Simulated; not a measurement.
# MnO6MoBa2, a composed functional: a self-consistent calculation at fixed positions

Program: an electronic-structure code (development build), plane waves with its own PAW datasets. The cell is a slab in vacuum. It was generated, and needn't be a real material.

## Input

Lengths are in Å, energies in eV and positions fractional. Keys for the starting density, mixing and convergence are left out.

```yaml
crystal:
  lattice:
    - [7.854087, 0.0, 0.0]
    - [0.141227, 5.837363, 0.0]
    - [0.0, 0.0, 11.015268]
  atoms:
    - { symbol: Mn, position: [0.124363, 0.135272, 0.072189], spin: 4.5 }
    - { symbol: O, position: [0.105773, 0.414635, 0.189471] }
    - { symbol: O, position: [0.380998, 0.133611, 0.050763] }
    - { symbol: O, position: [0.615276, 0.382478, 0.177259] }
    - { symbol: O, position: [0.856814, 0.110005, 0.060181] }
    - { symbol: O, position: [0.605064, 0.896092, 0.175071] }
    - { symbol: O, position: [0.114575, 0.873022, 0.194455] }
    - { symbol: Mo, position: [0.616854, 0.129825, 0.058617], spin: 2.0 }
    - { symbol: Ba, position: [0.368546, 0.627286, 0.054541] }
    - { symbol: Ba, position: [0.863663, 0.633429, 0.062857] }
kpoints:
  mp_grid: { grid: [3, 3, 1], shift: [0.5, 0.5, 0.0] }
magnetization:
  spin_polarized: true
scf:
  occupations: { method: fermi_dirac }
hamiltonian:
  pseudopotentials: { kind: paw }
  xc: { exchange: b88, correlation: pbe }
basis:
  ecutwfc: 420
```

## Result

- Free energy: -24234.5310 eV per cell, -2423.4531 eV per atom (its zero depends on the PAW datasets)
- Energy extrapolated to zero smearing: -24234.4803 eV per cell
- Valence electrons: 85
- k-points at the start of the run: 5
- Spin: collinear
- Total spin moment of the cell: about 5.0 μB

Electrons near each atom are the smooth valence density's integral over a sphere (radii in Å: Mn 1.40, O 0.95, Mo 1.40, Ba 1.40). The spheres may overlap, only waves up to 11 Å⁻¹ are summed, and the values aren't ionic charges. The spin moments are the program's own, from other spheres that don't overlap.

| Atom | Electrons | Spin moment, μB |
|---|---|---|
| Mn 1 | 14.30 | 3.25 |
| O 2 | 5.42 | -0.06 |
| O 3 | 5.70 | -0.02 |
| O 4 | 5.53 | 0.06 |
| O 5 | 5.66 | -0.01 |
| O 6 | 5.57 | 0.05 |
| O 7 | 5.40 | -0.08 |
| Mo 8 | 13.42 | 0.33 |
| Ba 9 | 7.36 | 0.01 |
| Ba 10 | 7.38 | 0.01 |

Long-wave Fourier components of the smooth valence density, as its integral over the cell times exp(-iG·r), in electrons:

| h k l | d, Å | Re | Im |
|---|---|---|---|
| 0 0 1 | 11.015 | 62.4 | -43.9 |
| 1 0 0 | 7.852 | -0.09 | -0.75 |
| 1 0 1 | 6.394 | -2.29 | -1.66 |
| 1 0 -1 | 6.394 | -0.33 | 1.79 |
| 0 1 0 | 5.837 | 14.6 | -15.2 |
| 0 0 2 | 5.508 | 19.9 | -50.8 |
| 0 1 1 | 5.158 | 8.17 | -19.5 |
| 0 1 -1 | 5.158 | 19.0 | -9.02 |
| 1 1 0 | 4.740 | -1.06 | 0.98 |
| 1 -1 0 | 4.631 | -0.07 | -0.46 |
| 1 0 2 | 4.509 | -2.83 | -0.24 |
| 1 0 -2 | 4.509 | -2.34 | 1.63 |
| 1 1 1 | 4.354 | -1.22 | 0.72 |
| 1 1 -1 | 4.354 | -1.14 | 0.19 |

This state isn't known to be the ground state.
